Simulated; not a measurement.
# Sr2PdO2, r2SCAN: a self-consistent calculation at fixed positions

Program: an electronic-structure code (development build), plane waves with its own PAW datasets. The cell is a crystal's, with a point defect. It was generated, and needn't be a real material.

## Input

Lengths are in Å, energies in eV and positions fractional. Keys for the starting density, mixing and convergence are left out.

```yaml
crystal:
  lattice:
    - [-0.058257, 3.643733, -0.049342]
    - [4.052302, -0.06526, -0.159899]
    - [2.255599, 1.878621, -6.723618]
  atoms:
    - { symbol: Sr, position: [0.358911, 0.348646, 0.298968] }
    - { symbol: Sr, position: [0.62749, 0.656476, 0.713887] }
    - { symbol: Pd, position: [0.925789, 0.962677, 0.008817] }
    - { symbol: O, position: [0.978818, 0.493937, 0.029473] }
    - { symbol: O, position: [0.081788, 0.127161, 0.690162] }
kpoints:
  mp_grid: { grid: [5, 5, 3], shift: [0.5, 0.5, 0.0] }
magnetization:
  spin_polarized: false
scf:
  occupations: { method: fermi_dirac }
  lower_state_search: "off"
hamiltonian:
  pseudopotentials: { kind: paw }
  xc: r2scan
basis:
  ecutwfc: 500
```

## Result

- Free energy: -15236.2967 eV per cell, -3047.2593 eV per atom (its zero depends on the PAW datasets)
- Energy extrapolated to zero smearing: -15236.2868 eV per cell
- Valence electrons: 50
- k-points at the start of the run: 38
- Spin: not polarised

Electrons near each atom are the smooth valence density's integral over a sphere (radii in Å: Sr 1.40, Pd 1.40, O 0.95). The spheres may overlap, only waves up to 11 Å⁻¹ are summed, and the values aren't ionic charges.

| Atom | Electrons |
|---|---|
| Sr 1 | 8.10 |
| Sr 2 | 8.05 |
| Pd 3 | 17.56 |
| O 4 | 5.73 |
| O 5 | 5.63 |

Long-wave Fourier components of the smooth valence density, as its integral over the cell times exp(-iG·r), in electrons:

| h k l | d, Å | Re | Im |
|---|---|---|---|
| 0 0 1 | 6.602 | 15.6 | 3.51 |
| 0 1 1 | 3.953 | 2.98 | 8.42 |
| 0 1 0 | 3.781 | 5.10 | -0.56 |
| 1 0 1 | 3.537 | 11.5 | 9.88 |
| 1 0 0 | 3.484 | 13.4 | 3.72 |
| 0 0 2 | 3.301 | 4.26 | -5.91 |
| 0 1 2 | 3.101 | 11.5 | 2.17 |
| 0 1 -1 | 2.866 | 10.6 | 0.88 |
| 1 0 2 | 2.846 | 18.6 | 1.32 |
| 1 0 -1 | 2.766 | 17.4 | 4.74 |
| 1 -1 0 | 2.752 | 18.8 | 3.82 |
| 1 1 1 | 2.661 | 15.6 | 8.80 |
| 1 -1 -1 | 2.569 | 4.26 | -2.23 |
| 1 1 2 | 2.533 | -1.21 | 8.44 |

This state isn't known to be the ground state.
